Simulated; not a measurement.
# Li4Al4O8, PBE: a self-consistent calculation at fixed positions

Program: an electronic-structure code (development build), plane waves with its own PAW datasets. The cell is strained, with displaced atoms. It was generated, and needn't be a real material.

## Input

Lengths are in Å, energies in eV and positions fractional. Keys for the starting density, mixing and convergence are left out.

```yaml
crystal:
  lattice:
    - [5.303412, 0.007358, 0.042361]
    - [0.007358, 5.353497, 0.108063]
    - [0.051916, 0.132437, 6.499905]
  atoms:
    - { symbol: Li, position: [0.810817, 0.795757, 0.002485] }
    - { symbol: Li, position: [0.726238, 0.313291, 0.228053] }
    - { symbol: Li, position: [0.180674, 0.188425, 0.505613] }
    - { symbol: Li, position: [0.307599, 0.732287, 0.749367] }
    - { symbol: Al, position: [0.161895, 0.195551, 0.00558] }
    - { symbol: Al, position: [0.328829, 0.6893, 0.258656] }
    - { symbol: Al, position: [0.77897, 0.779159, 0.488945] }
    - { symbol: Al, position: [0.6821, 0.329255, 0.73915] }
    - { symbol: O, position: [0.327617, 0.298853, 0.775864] }
    - { symbol: O, position: [0.244995, 0.817035, 0.01972] }
    - { symbol: O, position: [0.645351, 0.74745, 0.283539] }
    - { symbol: O, position: [0.785951, 0.151725, 0.542166] }
    - { symbol: O, position: [0.863849, 0.213675, 0.988029] }
    - { symbol: O, position: [0.689244, 0.650401, 0.723894] }
    - { symbol: O, position: [0.164139, 0.762874, 0.478834] }
    - { symbol: O, position: [0.289861, 0.339661, 0.216858] }
kpoints:
  mp_grid: { grid: [4, 4, 3], shift: [0.5, 0.5, 0.0] }
magnetization:
  spin_polarized: false
scf:
  occupations: { method: fermi_dirac }
  lower_state_search: "off"
hamiltonian:
  pseudopotentials: { kind: paw }
  xc: pbe
basis:
  ecutwfc: 420
```

## Result

- Free energy: -7528.2731 eV per cell, -470.5171 eV per atom (its zero depends on the PAW datasets)
- Energy extrapolated to zero smearing: -7528.2731 eV per cell
- Valence electrons: 72
- k-points at the start of the run: 24
- Spin: not polarised

Electrons near each atom are the smooth valence density's integral over a sphere (radii in Å: Li 1.40, Al 1.40, O 0.95). The spheres may overlap, only waves up to 11 Å⁻¹ are summed, and the values aren't ionic charges.

| Atom | Electrons |
|---|---|
| Li 1 | 2.88 |
| Li 2 | 3.20 |
| Li 3 | 3.01 |
| Li 4 | 3.50 |
| Al 5 | 4.54 |
| Al 6 | 4.44 |
| Al 7 | 4.48 |
| Al 8 | 3.95 |
| O 9 | 5.76 |
| O 10 | 5.76 |
| O 11 | 5.97 |
| O 12 | 5.76 |
| O 13 | 5.88 |
| O 14 | 5.88 |
| O 15 | 5.76 |
| O 16 | 5.77 |

Long-wave Fourier components of the smooth valence density, as the integral over the cell of the density times exp(-iG·r), in electrons:

| h k l | d, Å | Re | Im |
|---|---|---|---|
| 0 0 1 | 6.495 | 0.29 | 0.48 |
| 0 1 0 | 5.350 | -0.93 | 1.05 |
| 1 0 0 | 5.303 | -1.16 | -1.28 |
| 0 1 1 | 4.214 | 1.97 | -4.12 |
| 1 0 1 | 4.140 | -1.34 | -3.21 |
| 1 0 -1 | 4.076 | 2.06 | -2.85 |
| 0 1 -1 | 4.050 | -2.73 | -2.39 |
| 1 1 0 | 3.771 | 6.21 | -1.99 |
| 1 -1 0 | 3.762 | 4.97 | 5.30 |
| 1 1 1 | 3.319 | 1.19 | -2.06 |
| 1 -1 -1 | 3.280 | -3.73 | -0.38 |
| 0 0 2 | 3.248 | 0.36 | -2.38 |
| 1 -1 1 | 3.231 | 3.19 | 1.59 |
| 1 1 -1 | 3.206 | -0.66 | -4.88 |

This state isn't known to be the ground state.
